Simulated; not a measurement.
# TeRu2Ga6, HSE06: a self-consistent calculation at fixed positions

Program: an electronic-structure code (development build), plane waves with its own PAW datasets. The cell is a known structure type with other elements put in, at an estimated volume. It was generated, and needn't be a real material.

## Input

Lengths are in Å, energies in eV and positions fractional. Keys for the starting density, mixing and convergence are left out.

```yaml
crystal:
  lattice:
    - [0.0, 4.374078, 4.374078]
    - [4.374078, 0.0, 4.374078]
    - [4.374078, 4.374078, 0.0]
  atoms:
    - { symbol: Te, position: [0.0, 0.0, 0.0] }
    - { symbol: Ru, position: [0.25, 0.25, 0.25] }
    - { symbol: Ru, position: [0.75, 0.75, 0.75] }
    - { symbol: Ga, position: [0.755, 0.245, 0.245] }
    - { symbol: Ga, position: [0.245, 0.755, 0.245] }
    - { symbol: Ga, position: [0.245, 0.755, 0.755] }
    - { symbol: Ga, position: [0.755, 0.245, 0.755] }
    - { symbol: Ga, position: [0.245, 0.245, 0.755] }
    - { symbol: Ga, position: [0.755, 0.755, 0.245] }
kpoints:
  mp_grid: { grid: [2, 2, 2], shift: [0, 0, 0] }
magnetization:
  spin_polarized: false
scf:
  occupations: { method: fermi_dirac }
hamiltonian:
  pseudopotentials: { kind: paw }
  xc: hse06
basis:
  ecutwfc: 420
```

## Result

The hybrid ran on the mesh above. Its free energy and density were then corrected to a 4×4×4 mesh, by adding the change that a PBE run showed between the two meshes.

- Free energy: -41427.1658 eV per cell, -4603.0184 eV per atom (its zero depends on the PAW datasets)
- Valence electrons: 126
- k-points at the start of the run: 3
- Spin: not polarised

Electrons near each atom are the smooth valence density's integral over a sphere (radii in Å: Te 1.40, Ru 1.40, Ga 1.40). The spheres may overlap, only waves up to 11 Å⁻¹ are summed, and the values aren't ionic charges.

| Atom | Electrons |
|---|---|
| Te 1 | 15.98 |
| Ru 2 | 14.75 |
| Ru 3 | 14.75 |
| Ga 4 | 12.23 |
| Ga 5 | 12.23 |
| Ga 6 | 12.23 |
| Ga 7 | 12.23 |
| Ga 8 | 12.23 |
| Ga 9 | 12.23 |

Long-wave Fourier components of the smooth valence density, as its integral over the cell times exp(-iG·r), in electrons:

| h k l | d, Å | Re | Im |
|---|---|---|---|
| 0 0 1 | 5.051 | 15.0 | 0.00 |
| 0 1 0 | 5.051 | 15.0 | 0.00 |
| 1 0 0 | 5.051 | 15.0 | 0.00 |
| 1 1 1 | 5.051 | 15.0 | 0.00 |
| 0 1 1 | 4.374 | 8.34 | 0.00 |
| 1 0 1 | 4.374 | 8.34 | 0.00 |
| 1 1 0 | 4.374 | 8.34 | 0.00 |
| 0 1 -1 | 3.093 | 11.1 | 0.00 |
| 1 0 -1 | 3.093 | 11.1 | 0.00 |
| 1 1 2 | 3.093 | 11.1 | 0.00 |
| 1 2 1 | 3.093 | 11.1 | 0.00 |
| 1 -1 0 | 3.093 | 11.1 | 0.00 |
| 2 1 1 | 3.093 | 11.1 | 0.00 |
| 0 1 2 | 2.638 | 7.83 | 0.00 |

This state isn't known to be the ground state.
